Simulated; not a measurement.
# Ru4Ag2, r2SCAN: a self-consistent calculation at fixed positions

Program: an electronic-structure code (development build), plane waves with its own PAW datasets. The cell is a known structure type with other elements put in, at an estimated volume. It was generated, and needn't be a real material.

## Input

Lengths are in Å, energies in eV and positions fractional. Keys for the starting density, mixing and convergence are left out.

```yaml
crystal:
  lattice:
    - [0.0, 0.0, 4.814562]
    - [3.126911, -3.126911, 2.407281]
    - [3.126911, 3.126911, -2.407281]
  atoms:
    - { symbol: Ru, position: [0.6585, 0.5, 0.817] }
    - { symbol: Ru, position: [0.1585, 0.183, 0.5] }
    - { symbol: Ru, position: [0.3415, 0.5, 0.183] }
    - { symbol: Ru, position: [0.8415, 0.817, 0.5] }
    - { symbol: Ag, position: [0.25, 0.0, 0.0] }
    - { symbol: Ag, position: [0.75, 0.0, 0.0] }
kpoints:
  mp_grid: { grid: [5, 4, 4], shift: [0.0, 0.5, 0.5] }
magnetization:
  spin_polarized: false
scf:
  occupations: { method: fermi_dirac }
  lower_state_search: "off"
hamiltonian:
  pseudopotentials: { kind: paw }
  xc: r2scan
basis:
  ecutwfc: 500
```

## Result

- Free energy: -38763.1050 eV per cell, -6460.5175 eV per atom (its zero depends on the PAW datasets)
- Energy extrapolated to zero smearing: -38762.9489 eV per cell
- Valence electrons: 102
- k-points at the start of the run: 26
- Spin: not polarised

Electrons near each atom are the smooth valence density's integral over a sphere (radii in Å: Ru 1.40, Ag 1.40). The spheres may overlap, only waves up to 11 Å⁻¹ are summed, and the values aren't ionic charges.

| Atom | Electrons |
|---|---|
| Ru 1 | 14.92 |
| Ru 2 | 14.92 |
| Ru 3 | 14.92 |
| Ru 4 | 14.92 |
| Ag 5 | 18.80 |
| Ag 6 | 18.80 |

Long-wave Fourier components of the smooth valence density, as its integral over the cell times exp(-iG·r), in electrons:

| h k l | d, Å | Re | Im |
|---|---|---|---|
| 0 0 1 | 4.422 | 16.2 | 0.00 |
| 0 1 0 | 4.422 | 16.2 | 0.00 |
| 0 1 1 | 3.127 | 9.66 | 0.00 |
| 0 1 -1 | 3.127 | 9.66 | 0.00 |
| 1 0 1 | 2.418 | -23.2 | 0.00 |
| 1 0 -2 | 2.418 | 23.2 | 0.00 |
| 1 1 1 | 2.418 | 23.2 | 0.00 |
| 1 1 -2 | 2.418 | -23.2 | 0.00 |
| 1 2 0 | 2.418 | -23.2 | 0.00 |
| 1 2 -1 | 2.418 | 23.2 | 0.00 |
| 1 -1 0 | 2.418 | 23.2 | 0.00 |
| 1 -1 -1 | 2.418 | -23.2 | 0.00 |
| 2 1 -1 | 2.407 | 9.43 | 0.00 |
| 0 0 2 | 2.211 | 23.4 | 0.00 |

This state isn't known to be the ground state.
